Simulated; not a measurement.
# Ni5Th, a composed functional: a self-consistent calculation at fixed positions

Program: an electronic-structure code (development build), plane waves with its own PAW datasets. The cell matches entry 2311003 of the Crystallography Open Database, at 1.025 times its volume per atom.

## Input

Lengths are in Å, energies in eV and positions fractional. Keys for the starting density, mixing and convergence are left out.

```yaml
crystal:
  lattice:
    - [5.01114794, 0.0, 0.0]
    - [-2.50557397, 4.33978519, 0.0]
    - [0.0, 0.0, 4.04319985]
  atoms:
    - { symbol: Ni, position: [0.3333, 0.6667, 0.0], spin: 2.0 }
    - { symbol: Ni, position: [0.6666, 0.3333, 0.0], spin: 2.0 }
    - { symbol: Th, position: [0.0, 0.0, 0.0] }
    - { symbol: Ni, position: [0.5, 0.0, 0.5], spin: 2.0 }
    - { symbol: Ni, position: [0.5, 0.5, 0.5], spin: 2.0 }
    - { symbol: Ni, position: [0.0, 0.5, 0.5], spin: 2.0 }
kpoints:
  mp_grid: { grid: [4, 4, 5], shift: [0, 0, 0] }
magnetization:
  spin_polarized: true
scf:
  occupations: { method: methfessel_paxton, width: 0.2328 }
hamiltonian:
  pseudopotentials: { kind: paw }
  xc: { exchange: pbe, correlation: pbe, exx: { coeff: 0.114 } }
basis:
  ecutwfc: 420
```

## Result

- Free energy: -42429.2102 eV per cell, -7071.5350 eV per atom (its zero depends on the PAW datasets)
- Energy extrapolated to zero smearing: -42429.2147 eV per cell
- Valence electrons: 102
- k-points at the start of the run: 21
- Spin: collinear
- Total spin moment of the cell: about 1.6 μB

Electrons near each atom are the smooth valence density's integral over a sphere (radii in Å: Ni 1.38, Th 1.40). The spheres may overlap, only waves up to 11 Å⁻¹ are summed, and the values aren't ionic charges. The spin moments are the program's own, from other spheres that don't overlap.

| Atom | Electrons | Spin moment, μB |
|---|---|---|
| Ni 1 | 17.89 | 0.22 |
| Ni 2 | 17.89 | 0.22 |
| Th 3 | 8.53 | -0.08 |
| Ni 4 | 17.87 | 0.53 |
| Ni 5 | 17.86 | 0.55 |
| Ni 6 | 17.86 | 0.55 |

Long-wave Fourier components of the smooth valence density, as its integral over the cell times exp(-iG·r), in electrons:

| h k l | d, Å | Re | Im |
|---|---|---|---|
| 0 1 0 | 4.340 | -24.6 | 0.00 |
| 1 0 0 | 4.340 | -24.6 | 0.00 |
| 1 -1 0 | 4.340 | -24.6 | 0.00 |
| 0 0 1 | 4.043 | -9.06 | 0.00 |
| 0 1 1 | 2.958 | 3.66 | 0.00 |
| 0 1 -1 | 2.958 | 3.66 | 0.00 |
| 1 0 1 | 2.958 | 3.66 | 0.00 |
| 1 0 -1 | 2.958 | 3.65 | 0.00 |
| 1 -1 1 | 2.958 | 3.66 | 0.00 |
| 1 -1 -1 | 2.958 | 3.65 | 0.00 |
| 1 1 0 | 2.506 | 14.7 | 0.01 |
| 1 -2 0 | 2.506 | 14.7 | 0.01 |
| 2 -1 0 | 2.506 | 14.7 | 0.02 |
| 0 2 0 | 2.170 | 23.7 | 0.00 |

This state isn't known to be the ground state.
